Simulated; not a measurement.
# Ta6Sb2, PBE: a self-consistent calculation at fixed positions

Program: an electronic-structure code (development build), plane waves with its own PAW datasets. The cell is strained, with displaced atoms. It was generated, and needn't be a real material.

## Input

Lengths are in Å, energies in eV and positions fractional. Keys for the starting density, mixing and convergence are left out.

```yaml
crystal:
  lattice:
    - [5.400346, 0.010825, 0.007175]
    - [0.010825, 5.405659, -0.01737]
    - [0.007175, -0.01737, 5.379032]
  atoms:
    - { symbol: Ta, position: [0.251538, 0.001499, 0.500733] }
    - { symbol: Ta, position: [0.490604, 0.751382, 0.996154] }
    - { symbol: Ta, position: [0.738507, 0.986069, 0.493957] }
    - { symbol: Ta, position: [0.510282, 0.252173, 0.992882] }
    - { symbol: Ta, position: [0.986973, 0.502049, 0.7453] }
    - { symbol: Ta, position: [0.004845, 0.486722, 0.255506] }
    - { symbol: Sb, position: [0.992891, 0.990513, 0.988623] }
    - { symbol: Sb, position: [0.499988, 0.5069, 0.499801] }
kpoints:
  mp_grid: { grid: [4, 4, 4], shift: [0.0, 0.5, 0.5] }
magnetization:
  spin_polarized: false
scf:
  occupations: { method: cold, width: 0.0887 }
  lower_state_search: "off"
hamiltonian:
  pseudopotentials: { kind: paw }
  xc: pbe
basis:
  ecutwfc: 420
```

## Result

- Free energy: -72562.8235 eV per cell, -9070.3529 eV per atom (its zero depends on the PAW datasets)
- Energy extrapolated to zero smearing: -72562.8240 eV per cell
- Valence electrons: 108
- k-points at the start of the run: 32
- Spin: not polarised

Electrons near each atom are the smooth valence density's integral over a sphere (radii in Å: Ta 1.40, Sb 1.40). The spheres may overlap, only waves up to 11 Å⁻¹ are summed, and the values aren't ionic charges.

| Atom | Electrons |
|---|---|
| Ta 1 | 11.20 |
| Ta 2 | 11.21 |
| Ta 3 | 11.22 |
| Ta 4 | 11.19 |
| Ta 5 | 11.22 |
| Ta 6 | 11.20 |
| Sb 7 | 13.29 |
| Sb 8 | 13.31 |

Long-wave Fourier components of the smooth valence density, as its integral over the cell times exp(-iG·r), in electrons:

| h k l | d, Å | Re | Im |
|---|---|---|---|
| 0 1 0 | 5.405 | -0.08 | 1.35 |
| 1 0 0 | 5.400 | -0.87 | 1.12 |
| 0 0 1 | 5.379 | -0.71 | 1.24 |
| 1 1 0 | 3.828 | 3.78 | -0.51 |
| 0 1 -1 | 3.825 | 5.41 | -0.92 |
| 1 0 1 | 3.816 | 3.77 | 0.72 |
| 1 -1 0 | 3.813 | 3.46 | 0.46 |
| 1 0 -1 | 3.806 | 5.05 | 0.35 |
| 0 1 1 | 3.801 | 4.10 | -0.01 |
| 1 1 -1 | 3.123 | 2.34 | 0.74 |
| 1 -1 1 | 3.120 | 1.42 | 0.05 |
| 1 1 1 | 3.115 | 2.71 | 2.18 |
| 1 -1 -1 | 3.101 | -2.34 | -1.14 |
| 0 2 0 | 2.703 | 27.6 | 2.23 |

This state isn't known to be the ground state.
